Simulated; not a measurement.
# B2Be4O6F2, r2SCAN: a self-consistent calculation at fixed positions

Program: an electronic-structure code (development build), plane waves with its own PAW datasets. The cell is a slab in vacuum. It was generated, and needn't be a real material.

## Input

Lengths are in Å, energies in eV and positions fractional. Keys for the starting density, mixing and convergence are left out.

```yaml
crystal:
  lattice:
    - [8.747117, 0.0, 0.0]
    - [-0.879046, 4.023983, 0.0]
    - [0.0, 0.0, 20.03108848]
  atoms:
    - { symbol: B, position: [0.276782, 0.562307, 0.4802398] }
    - { symbol: B, position: [0.813588, 0.82983, 0.57474492] }
    - { symbol: Be, position: [0.365467, 0.096505, 0.53954008] }
    - { symbol: Be, position: [0.195163, 0.018135, 0.4243404] }
    - { symbol: Be, position: [0.738698, 0.281776, 0.51776876] }
    - { symbol: Be, position: [0.834401, 0.828816, 0.44851063] }
    - { symbol: O, position: [0.278179, 0.86097, 0.48128244] }
    - { symbol: O, position: [0.311177, 0.419149, 0.53876975] }
    - { symbol: O, position: [0.251834, 0.39919, 0.42877077] }
    - { symbol: O, position: [0.815807, 0.514278, 0.57565961] }
    - { symbol: O, position: [0.796911, 0.980301, 0.51981269] }
    - { symbol: O, position: [0.765433, 0.46793, 0.44896207] }
    - { symbol: F, position: [0.549631, 0.193379, 0.52716691] }
    - { symbol: F, position: [0.014821, 0.916717, 0.43686055] }
kpoints:
  mp_grid: { grid: [2, 5, 1], shift: [0.5, 0.5, 0.0] }
magnetization:
  spin_polarized: false
scf:
  occupations: { method: fermi_dirac, width: 0.0612 }
  lower_state_search: "off"
hamiltonian:
  pseudopotentials: { kind: paw }
  xc: r2scan
efield:
  axis: 3
  dipole_correction: true
basis:
  ecutwfc: 500
```

## Result

- Free energy: -5726.2109 eV per cell, -409.0151 eV per atom (its zero depends on the PAW datasets)
- Energy extrapolated to zero smearing: -5726.2107 eV per cell
- Valence electrons: 64
- k-points at the start of the run: 5
- Spin: not polarised

Electrons near each atom are the smooth valence density's integral over a sphere (radii in Å: B 1.15, Be 1.31, O 0.95, F 0.96). The spheres may overlap, only waves up to 11 Å⁻¹ are summed, and the values aren't ionic charges.

| Atom | Electrons |
|---|---|
| B 1 | 6.88 |
| B 2 | 4.84 |
| Be 3 | 4.28 |
| Be 4 | 4.37 |
| Be 5 | 5.81 |
| Be 6 | 4.47 |
| O 7 | 6.22 |
| O 8 | 5.99 |
| O 9 | 6.13 |
| O 10 | 5.94 |
| O 11 | 6.14 |
| O 12 | 5.82 |
| F 13 | 6.82 |
| F 14 | 6.84 |

Long-wave Fourier components of the smooth valence density, as the integral over the cell of the density times exp(-iG·r), in electrons:

| h k l | d, Å | Re | Im |
|---|---|---|---|
| 0 0 1 | 20.031 | -60.2 | -1.66 |
| 0 0 2 | 10.015 | 49.7 | 2.93 |
| 1 0 0 | 8.546 | 2.22 | 1.25 |
| 1 0 1 | 7.860 | -6.53 | -4.17 |
| 1 0 -1 | 7.860 | 3.75 | 2.23 |
| 0 0 3 | 6.677 | -35.1 | -3.48 |
| 1 0 2 | 6.501 | 8.05 | 6.27 |
| 1 0 -2 | 6.501 | -9.74 | -5.80 |
| 1 0 3 | 5.261 | -6.54 | -7.51 |
| 1 0 -3 | 5.261 | 14.2 | 8.89 |
| 0 0 4 | 5.008 | 19.4 | 3.11 |
| 1 0 4 | 4.321 | 2.75 | 7.95 |
| 1 0 -4 | 4.321 | -16.1 | -11.0 |
| 2 0 0 | 4.273 | -21.1 | 11.4 |

This state isn't known to be the ground state.
